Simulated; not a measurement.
# Si2Ru2Sm2, PBE: a self-consistent calculation at fixed positions

Program: an electronic-structure code (development build), plane waves with its own PAW datasets. The cell matches entry 1536476 of the Crystallography Open Database, at 1.036 times its volume per atom.

## Input

Lengths are in Å, energies in eV and positions fractional. Keys for the starting density, mixing and convergence are left out.

```yaml
crystal:
  lattice:
    - [4.23325921, 0.0, 0.0]
    - [0.0, 4.23325921, 0.0]
    - [0.0, 0.0, 6.76633303]
  atoms:
    - { symbol: Si, position: [0.25, 0.25, 0.175] }
    - { symbol: Si, position: [0.75, 0.75, 0.825] }
    - { symbol: Ru, position: [0.75, 0.25, 0.0], spin: 2.0 }
    - { symbol: Ru, position: [0.25, 0.75, 0.0], spin: 2.0 }
    - { symbol: Sm, position: [0.25, 0.25, 0.679], spin: 5.0 }
    - { symbol: Sm, position: [0.75, 0.75, 0.321], spin: 5.0 }
kpoints:
  mp_grid: { grid: [4, 4, 3], shift: [0.5, 0.5, 0.5] }
magnetization:
  spin_polarized: true
scf:
  occupations: { method: fermi_dirac }
hamiltonian:
  pseudopotentials: { kind: paw }
  xc: pbe
basis:
  ecutwfc: 420
```

## Result

- Free energy: -29522.3759 eV per cell, -4920.3960 eV per atom (its zero depends on the PAW datasets)
- Energy extrapolated to zero smearing: -29522.1134 eV per cell
- Valence electrons: 72
- k-points at the start of the run: 24 (the crystal's symmetry wasn't imposed)
- Spin: collinear
- Total spin moment of the cell: about 12.0 μB

Electrons near each atom are the smooth valence density's integral over a sphere (radii in Å: Si 1.40, Ru 1.40, Sm 1.40). The spheres may overlap, only waves up to 11 Å⁻¹ are summed, and the values aren't ionic charges. The spin moments are the program's own, from other spheres that don't overlap.

| Atom | Electrons | Spin moment, μB |
|---|---|---|
| Si 1 | 3.78 | -0.01 |
| Si 2 | 3.78 | -0.01 |
| Ru 3 | 15.45 | -0.06 |
| Ru 4 | 15.45 | -0.06 |
| Sm 5 | 13.81 | 5.62 |
| Sm 6 | 13.81 | 5.62 |

Long-wave Fourier components of the smooth valence density, as its integral over the cell times exp(-iG·r), in electrons:

| h k l | d, Å | Re | Im |
|---|---|---|---|
| 0 0 1 | 6.766 | 19.8 | 0.00 |
| 0 1 1 | 3.589 | 15.4 | 0.00 |
| 0 1 -1 | 3.589 | -15.4 | 0.00 |
| 1 0 1 | 3.589 | 15.4 | 0.00 |
| 1 0 -1 | 3.589 | -15.4 | 0.00 |
| 0 0 2 | 3.383 | 7.29 | 0.00 |
| 1 1 0 | 2.993 | -0.32 | 0.00 |
| 1 -1 0 | 2.993 | 0.32 | 0.00 |
| 1 1 1 | 2.737 | 23.9 | 0.00 |
| 1 1 -1 | 2.737 | 23.9 | 0.00 |
| 1 -1 1 | 2.737 | -23.9 | 0.00 |
| 1 -1 -1 | 2.737 | -23.9 | 0.00 |
| 0 1 2 | 2.643 | -13.0 | 0.00 |
| 0 1 -2 | 2.643 | 13.0 | 0.00 |

This state isn't known to be the ground state. An open f shell has many self-consistent states, and a run often ends in a higher one.
